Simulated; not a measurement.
# Se2Al2Te, a composed functional: a self-consistent calculation at fixed positions

Program: an electronic-structure code (development build), plane waves with its own PAW datasets. The cell is a known structure type with other elements put in, at an estimated volume. It was generated, and needn't be a real material.

## Input

Lengths are in Å, energies in eV and positions fractional. Keys for the starting density, mixing and convergence are left out.

```yaml
crystal:
  lattice:
    - [0.0, 4.015422, 0.0]
    - [4.015422, 0.0, 0.0]
    - [2.007711, 2.007711, -6.354596]
  atoms:
    - { symbol: Se, position: [0.25, 0.75, 0.5] }
    - { symbol: Se, position: [0.75, 0.25, 0.5] }
    - { symbol: Al, position: [0.33996, 0.33996, 0.32008] }
    - { symbol: Al, position: [0.66004, 0.66004, 0.67992] }
    - { symbol: Te, position: [0.0, 0.0, 0.0] }
kpoints:
  mp_grid: { grid: [5, 5, 3], shift: [0.0, 0.0, 0.0] }
magnetization:
  spin_polarized: false
scf:
  occupations: { method: gaussian, width: 0.0859 }
  lower_state_search: "off"
hamiltonian:
  pseudopotentials: { kind: paw }
  xc: { exchange: r2scan, correlation: pbesol }
basis:
  ecutwfc: 500
```

## Result

- Free energy: -19054.8496 eV per cell, -3810.9699 eV per atom (its zero depends on the PAW datasets)
- Energy extrapolated to zero smearing: -19054.8454 eV per cell
- Valence electrons: 54
- k-points at the start of the run: 24
- Spin: not polarised

Electrons near each atom are the smooth valence density's integral over a sphere (radii in Å: Se 1.40, Al 1.40, Te 1.40). The spheres may overlap, only waves up to 11 Å⁻¹ are summed, and the values aren't ionic charges.

| Atom | Electrons |
|---|---|
| Se 1 | 15.68 |
| Se 2 | 15.68 |
| Al 3 | 2.48 |
| Al 4 | 2.48 |
| Te 5 | 14.07 |

Long-wave Fourier components of the smooth valence density, as its integral over the cell times exp(-iG·r), in electrons:

| h k l | d, Å | Re | Im |
|---|---|---|---|
| 0 0 1 | 6.355 | -16.7 | 0.00 |
| 0 1 0 | 3.829 | 10.3 | 0.00 |
| 0 1 1 | 3.829 | 10.3 | 0.00 |
| 1 0 0 | 3.829 | 10.3 | 0.00 |
| 1 0 1 | 3.829 | 10.3 | 0.00 |
| 0 0 2 | 3.177 | 32.1 | 0.00 |
| 0 1 2 | 2.914 | 9.97 | 0.00 |
| 0 1 -1 | 2.914 | 9.97 | 0.00 |
| 1 0 2 | 2.914 | 9.97 | 0.00 |
| 1 0 -1 | 2.914 | 9.97 | 0.00 |
| 1 1 1 | 2.839 | -11.7 | 0.00 |
| 1 -1 0 | 2.839 | -11.7 | 0.00 |
| 1 1 0 | 2.592 | 27.7 | 0.00 |
| 1 1 2 | 2.592 | 27.7 | 0.00 |

This state isn't known to be the ground state.
